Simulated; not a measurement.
# Se4Nd2Rb2, r2SCAN +U: a self-consistent calculation at fixed positions

Program: an electronic-structure code (development build), plane waves with its own PAW datasets. The cell is a known structure type with other elements put in, at an estimated volume. It was generated, and needn't be a real material.

## Input

Lengths are in Å, energies in eV and positions fractional. Keys for the starting density, mixing and convergence are left out.

```yaml
crystal:
  lattice:
    - [4.19462043, 0.0, 0.0]
    - [-4.19462143, 7.26530629, 0.0]
    - [0.0, -2.42176576, 7.99565223]
  atoms:
    - { symbol: Se, position: [0.23179, 0.23179, 0.69537], spin: 0.0 }
    - { symbol: Se, position: [0.23179, 0.73179, 0.69537], spin: 0.0 }
    - { symbol: Se, position: [0.76821, 0.26821, 0.30463], spin: 0.0 }
    - { symbol: Se, position: [0.76821, 0.76821, 0.30463], spin: 0.0 }
    - { symbol: Nd, position: [0.5, 0.0, 0.5], spin: 3.0 }
    - { symbol: Nd, position: [0.5, 0.5, 0.5], spin: 3.0 }
    - { symbol: Rb, position: [0.0, 0.0, 0.0], spin: 0.0 }
    - { symbol: Rb, position: [0.0, 0.5, 0.0], spin: 0.0 }
kpoints:
  mp_grid: { grid: [5, 3, 3], shift: [0.5, 0.0, 0.5] }
magnetization:
  spin_polarized: true
scf:
  occupations: { method: cold, width: 0.2934 }
  lower_state_search: full
hamiltonian:
  pseudopotentials: { kind: paw }
  xc: r2scan
  hubbard:
    projectors: all-electron-ortho-atomic
    sites: [{ species: Nd, l: f, u_eff: 4.65 }]
basis:
  ecutwfc: 500
```

## Result

- Free energy: -43174.2265 eV per cell, -5396.7783 eV per atom (its zero depends on the PAW datasets)
- Energy extrapolated to zero smearing: -43174.2265 eV per cell
- Valence electrons: 110
- k-points at the start of the run: 23 (the crystal's symmetry wasn't imposed)
- Spin: collinear
- Total spin moment of the cell: about 0.0 μB

Electrons near each atom are the smooth valence density's integral over a sphere (radii in Å: Se 1.40, Nd 1.40, Rb 1.40). The spheres may overlap, only waves up to 11 Å⁻¹ are summed, and the values aren't ionic charges. The spin moments are the program's own, from other spheres that don't overlap.

| Atom | Electrons | Spin moment, μB |
|---|---|---|
| Se 1 | 15.20 | 0.01 |
| Se 2 | 15.20 | -0.01 |
| Se 3 | 15.20 | -0.01 |
| Se 4 | 15.20 | 0.01 |
| Nd 5 | 11.44 | -3.01 |
| Nd 6 | 11.43 | 3.01 |
| Rb 7 | 7.43 | 0.00 |
| Rb 8 | 7.43 | 0.00 |

Long-wave Fourier components of the smooth valence density, as its integral over the cell times exp(-iG·r), in electrons:

| h k l | d, Å | Re | Im |
|---|---|---|---|
| 0 0 1 | 7.996 | -29.2 | 0.00 |
| 0 0 2 | 3.998 | -11.4 | 0.00 |
| 0 2 -1 | 3.592 | 0.09 | 0.00 |
| 1 -2 0 | 3.592 | 0.09 | 0.00 |
| 1 0 0 | 3.592 | 0.09 | 0.00 |
| 0 2 0 | 3.477 | -21.6 | 0.00 |
| 1 -2 1 | 3.477 | -21.6 | 0.00 |
| 1 0 -1 | 3.477 | -21.6 | 0.00 |
| 0 2 -2 | 3.107 | 62.6 | 0.00 |
| 1 -2 -1 | 3.107 | 62.6 | 0.00 |
| 1 0 1 | 3.107 | 62.6 | 0.00 |
| 0 2 1 | 2.896 | 18.7 | 0.00 |
| 1 -2 2 | 2.896 | 18.7 | 0.00 |
| 1 0 -2 | 2.896 | 18.7 | 0.00 |

This state isn't known to be the ground state. An open f shell has many self-consistent states, and a run often ends in a higher one.
